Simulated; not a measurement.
# WRb2Br6, PBE: a self-consistent calculation at fixed positions

Program: an electronic-structure code (development build), plane waves with its own PAW datasets. The cell is a known structure type with other elements put in, then strained and with its atoms displaced. It was generated, and needn't be a real material.

## Input

Lengths are in Å, energies in eV and positions fractional. Keys for the starting density, mixing and convergence are left out.

```yaml
crystal:
  lattice:
    - [-0.12157, 4.908887, 5.016766]
    - [5.262897, -0.159109, 5.054305]
    - [5.060247, 4.743775, 0.043542]
  atoms:
    - { symbol: W, position: [0.992347, 0.99506, 0.017958] }
    - { symbol: Rb, position: [0.242502, 0.24711, 0.252311] }
    - { symbol: Rb, position: [0.749361, 0.748056, 0.750124] }
    - { symbol: Br, position: [0.236817, 0.768418, 0.765075] }
    - { symbol: Br, position: [0.770544, 0.231534, 0.761358] }
    - { symbol: Br, position: [0.76404, 0.235352, 0.234308] }
    - { symbol: Br, position: [0.225138, 0.77186, 0.23983] }
    - { symbol: Br, position: [0.759157, 0.75627, 0.248538] }
    - { symbol: Br, position: [0.243004, 0.239194, 0.760846] }
kpoints:
  mp_grid: { grid: [3, 3, 3], shift: [0.5, 0.5, 0.5] }
magnetization:
  spin_polarized: false
scf:
  occupations: { method: methfessel_paxton, width: 0.1888 }
  lower_state_search: "off"
hamiltonian:
  pseudopotentials: { kind: paw }
  xc: pbe
basis:
  ecutwfc: 420
```

## Result

- Free energy: -33626.0762 eV per cell, -3736.2307 eV per atom (its zero depends on the PAW datasets)
- Energy extrapolated to zero smearing: -33626.0719 eV per cell
- Valence electrons: 74
- k-points at the start of the run: 14
- Spin: not polarised

Electrons near each atom are the smooth valence density's integral over a sphere (radii in Å: W 1.40, Rb 1.40, Br 1.40). The spheres may overlap, only waves up to 11 Å⁻¹ are summed, and the values aren't ionic charges.

| Atom | Electrons |
|---|---|
| W 1 | 12.92 |
| Rb 2 | 7.46 |
| Rb 3 | 7.46 |
| Br 4 | 6.19 |
| Br 5 | 6.27 |
| Br 6 | 6.24 |
| Br 7 | 6.37 |
| Br 8 | 6.25 |
| Br 9 | 6.20 |

Long-wave Fourier components of the smooth valence density, as its integral over the cell times exp(-iG·r), in electrons:

| h k l | d, Å | Re | Im |
|---|---|---|---|
| 0 1 0 | 5.971 | 14.8 | 0.30 |
| 1 0 0 | 5.916 | 15.0 | 0.54 |
| 1 1 1 | 5.729 | 14.1 | -0.40 |
| 0 0 1 | 5.665 | 13.4 | -1.19 |
| 0 1 1 | 5.214 | 8.32 | -1.21 |
| 1 1 0 | 5.013 | 8.02 | 0.14 |
| 1 0 1 | 4.899 | 8.21 | -1.40 |
| 1 -1 0 | 3.690 | 11.8 | -0.16 |
| 1 2 1 | 3.643 | 11.5 | 0.64 |
| 1 0 -1 | 3.585 | 11.1 | 1.74 |
| 2 1 1 | 3.507 | 11.2 | 0.72 |
| 0 1 -1 | 3.500 | 11.1 | 1.10 |
| 1 1 2 | 3.461 | 11.0 | -1.26 |
| 0 2 1 | 3.186 | 7.49 | -0.40 |

This state isn't known to be the ground state.
